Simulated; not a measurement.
# Ge6Yb10, a composed functional: a self-consistent calculation at fixed positions

Program: an electronic-structure code (development build), plane waves with its own PAW datasets. The cell is strained, with displaced atoms. It was generated, and needn't be a real material.

## Input

Lengths are in Å, energies in eV and positions fractional. Keys for the starting density, mixing and convergence are left out.

```yaml
crystal:
  lattice:
    - [4.007988, 7.158444, -0.252914]
    - [-4.509936, 7.448244, 0.02108]
    - [-0.210845, -0.103, 6.632067]
  atoms:
    - { symbol: Ge, position: [0.607127, 0.399043, 0.257308] }
    - { symbol: Ge, position: [0.603522, 0.004883, 0.751463] }
    - { symbol: Ge, position: [0.003118, 0.606321, 0.237881] }
    - { symbol: Ge, position: [0.395563, 0.612474, 0.752382] }
    - { symbol: Ge, position: [0.385415, 0.007978, 0.251682] }
    - { symbol: Ge, position: [0.994905, 0.397537, 0.754291] }
    - { symbol: Yb, position: [0.335187, 0.321194, 0.995598] }
    - { symbol: Yb, position: [0.670532, 0.663332, 0.501378] }
    - { symbol: Yb, position: [0.666285, 0.667316, 0.000411] }
    - { symbol: Yb, position: [0.323276, 0.339449, 0.506935] }
    - { symbol: Yb, position: [0.25045, 0.755002, 0.250199] }
    - { symbol: Yb, position: [0.247485, 0.004266, 0.748128] }
    - { symbol: Yb, position: [0.007817, 0.25247, 0.245648] }
    - { symbol: Yb, position: [0.748481, 0.249089, 0.755841] }
    - { symbol: Yb, position: [0.750313, 0.994336, 0.256755] }
    - { symbol: Yb, position: [0.992857, 0.748433, 0.749762] }
kpoints:
  mp_grid: { grid: [3, 3, 3], shift: [0.0, 0.0, 0.0] }
magnetization:
  spin_polarized: false
scf:
  occupations: { method: fermi_dirac }
  lower_state_search: "off"
hamiltonian:
  pseudopotentials: { kind: paw }
  xc: { exchange: rpw86, correlation: vwn5 }
basis:
  ecutwfc: 420
```

## Result

- Free energy: -165651.8431 eV per cell, -10353.2402 eV per atom (its zero depends on the PAW datasets)
- Energy extrapolated to zero smearing: -165651.2611 eV per cell
- Valence electrons: 324
- k-points at the start of the run: 14
- Spin: not polarised

Electrons near each atom are the smooth valence density's integral over a sphere (radii in Å: Ge 1.40, Yb 1.40). The spheres may overlap, only waves up to 11 Å⁻¹ are summed, and the values aren't ionic charges.

| Atom | Electrons |
|---|---|
| Ge 1 | 13.05 |
| Ge 2 | 13.10 |
| Ge 3 | 13.10 |
| Ge 4 | 13.07 |
| Ge 5 | 13.11 |
| Ge 6 | 13.13 |
| Yb 7 | 22.11 |
| Yb 8 | 22.12 |
| Yb 9 | 22.12 |
| Yb 10 | 22.12 |
| Yb 11 | 22.06 |
| Yb 12 | 22.04 |
| Yb 13 | 22.09 |
| Yb 14 | 22.06 |
| Yb 15 | 22.04 |
| Yb 16 | 22.06 |

Long-wave Fourier components of the smooth valence density, as its integral over the cell times exp(-iG·r), in electrons:

| h k l | d, Å | Re | Im |
|---|---|---|---|
| 0 1 0 | 7.569 | -14.5 | -0.42 |
| 1 1 0 | 7.287 | -20.1 | -2.34 |
| 1 0 0 | 7.122 | -13.2 | -0.76 |
| 0 0 1 | 6.619 | 1.08 | 1.74 |
| 0 1 1 | 5.085 | 2.60 | -2.28 |
| 1 0 -1 | 5.032 | 2.03 | 1.50 |
| 1 1 -1 | 4.987 | 0.58 | -0.90 |
| 0 1 -1 | 4.886 | -1.20 | -0.61 |
| 1 1 1 | 4.817 | -3.11 | -1.29 |
| 1 0 1 | 4.683 | -1.51 | -0.96 |
| 1 2 0 | 4.350 | 7.51 | 5.18 |
| 1 -1 0 | 4.245 | 10.4 | -2.65 |
| 2 1 0 | 4.095 | 2.25 | 2.61 |
| 0 2 0 | 3.785 | -42.0 | -2.03 |

This state isn't known to be the ground state.
